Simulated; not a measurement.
# Ag2InLi, a composed functional: a self-consistent calculation at fixed positions

Program: an electronic-structure code (development build), plane waves with its own PAW datasets. The cell is strained, with displaced atoms. It was generated, and needn't be a real material.

## Input

Lengths are in Å, energies in eV and positions fractional. Keys for the starting density, mixing and convergence are left out.

```yaml
crystal:
  lattice:
    - [-0.070315, 3.40379, 3.382344]
    - [3.27538, 0.012316, 3.299713]
    - [3.247557, 3.293337, 0.040139]
  atoms:
    - { symbol: Ag, position: [0.246799, 0.257659, 0.224022] }
    - { symbol: Ag, position: [0.782796, 0.712909, 0.772172] }
    - { symbol: In, position: [0.023626, 0.916445, 0.0302] }
    - { symbol: Li, position: [0.464905, 0.560824, 0.45948] }
kpoints:
  mp_grid: { grid: [5, 5, 5], shift: [0.0, 0.0, 0.5] }
magnetization:
  spin_polarized: false
scf:
  occupations: { method: fermi_dirac }
  lower_state_search: "off"
hamiltonian:
  pseudopotentials: { kind: paw }
  xc: { exchange: r2scan, correlation: pbe }
basis:
  ecutwfc: 500
```

## Result

- Free energy: -21024.1038 eV per cell, -5256.0260 eV per atom (its zero depends on the PAW datasets)
- Energy extrapolated to zero smearing: -21024.0849 eV per cell
- Valence electrons: 54
- k-points at the start of the run: 63
- Spin: not polarised

Electrons near each atom are the smooth valence density's integral over a sphere (radii in Å: Ag 1.40, In 1.40, Li 1.40). The spheres may overlap, only waves up to 11 Å⁻¹ are summed, and the values aren't ionic charges.

| Atom | Electrons |
|---|---|
| Ag 1 | 18.13 |
| Ag 2 | 18.10 |
| In 3 | 11.57 |
| Li 4 | 2.76 |

Long-wave Fourier components of the smooth valence density, as the integral over the cell of the density times exp(-iG·r), in electrons:

| h k l | d, Å | Re | Im |
|---|---|---|---|
| 1 0 0 | 3.934 | 10.4 | -2.15 |
| 1 1 1 | 3.825 | 3.18 | 1.44 |
| 0 1 0 | 3.807 | 1.79 | 4.95 |
| 0 0 1 | 3.765 | 11.2 | -2.18 |
| 1 0 1 | 3.340 | -16.6 | 0.29 |
| 1 1 0 | 3.319 | -17.5 | 2.74 |
| 0 1 1 | 3.295 | -17.2 | -0.36 |
| 2 1 1 | 2.398 | 27.6 | -0.92 |
| 1 -1 0 | 2.381 | 25.5 | -6.45 |
| 1 0 -1 | 2.353 | 27.7 | -1.94 |
| 1 2 1 | 2.325 | 25.9 | 5.37 |
| 0 1 -1 | 2.312 | 24.6 | 4.35 |
| 1 1 2 | 2.312 | 26.4 | 0.97 |
| 2 0 1 | 2.050 | -3.12 | -2.17 |

This state isn't known to be the ground state.
